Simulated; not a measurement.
# ZnTe4Ag2Cs2, PBE: a self-consistent calculation at fixed positions

Program: an electronic-structure code (development build), plane waves with its own PAW datasets. The cell is a known structure type with other elements put in, at an estimated volume. It was generated, and needn't be a real material.

## Input

Lengths are in Å, energies in eV and positions fractional. Keys for the starting density, mixing and convergence are left out.

```yaml
crystal:
  lattice:
    - [6.426837, 0.0, 0.0]
    - [3.213419, -7.487443, 0.0]
    - [0.0, 0.0, -6.436712]
  atoms:
    - { symbol: Zn, position: [0.0, 0.0, 0.0] }
    - { symbol: Te, position: [0.13618, 0.21242, 0.24098] }
    - { symbol: Te, position: [0.86382, 0.78758, 0.24098] }
    - { symbol: Te, position: [0.3486, 0.78758, 0.75902] }
    - { symbol: Te, position: [0.6514, 0.21242, 0.75902] }
    - { symbol: Ag, position: [0.0, 0.0, 0.5] }
    - { symbol: Ag, position: [0.5, 0.0, 0.0] }
    - { symbol: Cs, position: [0.5, 0.5, 0.2603] }
    - { symbol: Cs, position: [0.0, 0.5, 0.7397] }
kpoints:
  mp_grid: { grid: [3, 3, 3], shift: [0.0, 0.0, 0.0] }
magnetization:
  spin_polarized: false
scf:
  occupations: { method: fermi_dirac }
  lower_state_search: "off"
hamiltonian:
  pseudopotentials: { kind: paw }
  xc: pbe
basis:
  ecutwfc: 420
```

## Result

- Free energy: -57765.7496 eV per cell, -6418.4166 eV per atom (its zero depends on the PAW datasets)
- Energy extrapolated to zero smearing: -57765.6463 eV per cell
- Valence electrons: 132
- k-points at the start of the run: 8
- Spin: not polarised

Electrons near each atom are the smooth valence density's integral over a sphere (radii in Å: Zn 1.40, Te 1.40, Ag 1.40, Cs 1.40). The spheres may overlap, only waves up to 11 Å⁻¹ are summed, and the values aren't ionic charges.

| Atom | Electrons |
|---|---|
| Zn 1 | 11.16 |
| Te 2 | 14.13 |
| Te 3 | 14.13 |
| Te 4 | 14.13 |
| Te 5 | 14.13 |
| Ag 6 | 18.07 |
| Ag 7 | 18.07 |
| Cs 8 | 6.69 |
| Cs 9 | 6.69 |

Long-wave Fourier components of the smooth valence density, as its integral over the cell times exp(-iG·r), in electrons:

| h k l | d, Å | Re | Im |
|---|---|---|---|
| 0 1 0 | 7.487 | 45.5 | 0.00 |
| 0 0 1 | 6.437 | 13.2 | 0.00 |
| 1 0 0 | 5.906 | 12.7 | 0.00 |
| 1 1 0 | 5.906 | 12.7 | 0.00 |
| 0 1 1 | 4.881 | 11.5 | 0.00 |
| 0 1 -1 | 4.881 | 11.5 | 0.00 |
| 1 0 1 | 4.352 | -20.8 | -19.8 |
| 1 0 -1 | 4.352 | -20.8 | 19.8 |
| 1 1 1 | 4.352 | -20.8 | 19.8 |
| 1 1 -1 | 4.352 | -20.8 | -19.8 |
| 1 -1 0 | 3.942 | 8.46 | 0.00 |
| 1 2 0 | 3.942 | 8.46 | 0.00 |
| 0 2 0 | 3.744 | 7.11 | 0.00 |
| 1 -1 1 | 3.362 | -18.3 | -44.6 |

This state isn't known to be the ground state.
